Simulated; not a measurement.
# Lu2Ag2Ge2, LDA with spin-orbit coupling: a self-consistent calculation at fixed positions

Program: an electronic-structure code (development build), plane waves with its own PAW datasets. The cell is a known structure type with other elements put in, then strained and with its atoms displaced. It was generated, and needn't be a real material.

## Input

Lengths are in Å, energies in eV and positions fractional. Keys for the starting density, mixing and convergence are left out.

```yaml
crystal:
  lattice:
    - [4.419549, -0.038656, -0.032432]
    - [-2.243252, 3.78724, 0.028777]
    - [-0.059371, 0.026551, 7.772118]
  atoms:
    - { symbol: Lu, position: [0.026727, 0.999507, 0.998985] }
    - { symbol: Lu, position: [0.027764, 0.017454, 0.500756] }
    - { symbol: Ag, position: [0.348044, 0.647285, 0.743287] }
    - { symbol: Ag, position: [0.707822, 0.381549, 0.261657] }
    - { symbol: Ge, position: [0.358331, 0.646322, 0.270668] }
    - { symbol: Ge, position: [0.614871, 0.308268, 0.774479] }
kpoints:
  mp_grid: { grid: [5, 5, 3], shift: [0.5, 0.0, 0.5] }
magnetization:
  noncollinear: true
  spin_orbit: true
scf:
  occupations: { method: fermi_dirac }
hamiltonian:
  pseudopotentials: { kind: paw_fr }
  xc: lda
basis:
  ecutwfc: 420
```

## Result

- Free energy: -52373.5083 eV per cell, -8728.9180 eV per atom (its zero depends on the PAW datasets)
- Energy extrapolated to zero smearing: -52373.4781 eV per cell
- Valence electrons: 116
- k-points at the start of the run: 38
- Spin: spinor wavefunctions, with every site's spin moment under 0.01 μB

Electrons near each atom are the smooth valence density's integral over a sphere (radii in Å: Lu 1.40, Ag 1.40, Ge 1.40). The spheres may overlap, only waves up to 11 Å⁻¹ are summed, and the values aren't ionic charges.

| Atom | Electrons |
|---|---|
| Lu 1 | 22.76 |
| Lu 2 | 22.77 |
| Ag 3 | 18.32 |
| Ag 4 | 18.33 |
| Ge 5 | 13.16 |
| Ge 6 | 13.18 |

Long-wave Fourier components of the smooth valence density, as the integral over the cell of the density times exp(-iG·r), in electrons:

| h k l | d, Å | Re | Im |
|---|---|---|---|
| 0 0 1 | 7.771 | -1.74 | 0.25 |
| 0 0 2 | 3.886 | -11.4 | 7.19 |
| 1 -1 0 | 3.841 | 20.8 | -3.24 |
| 1 0 0 | 3.783 | 10.6 | -5.69 |
| 0 1 0 | 3.767 | 8.37 | -1.82 |
| 1 -1 -1 | 3.466 | 5.73 | -5.68 |
| 1 -1 1 | 3.421 | -5.34 | -3.24 |
| 1 0 -1 | 3.414 | -9.40 | 7.11 |
| 0 1 1 | 3.399 | -0.92 | 4.30 |
| 1 0 1 | 3.389 | 9.84 | -3.62 |
| 0 1 -1 | 3.381 | 3.78 | -4.88 |
| 1 -1 -2 | 2.754 | 43.5 | -3.12 |
| 1 0 -2 | 2.723 | 56.0 | -2.65 |
| 0 1 2 | 2.714 | 58.6 | -5.10 |

This state isn't known to be the ground state.
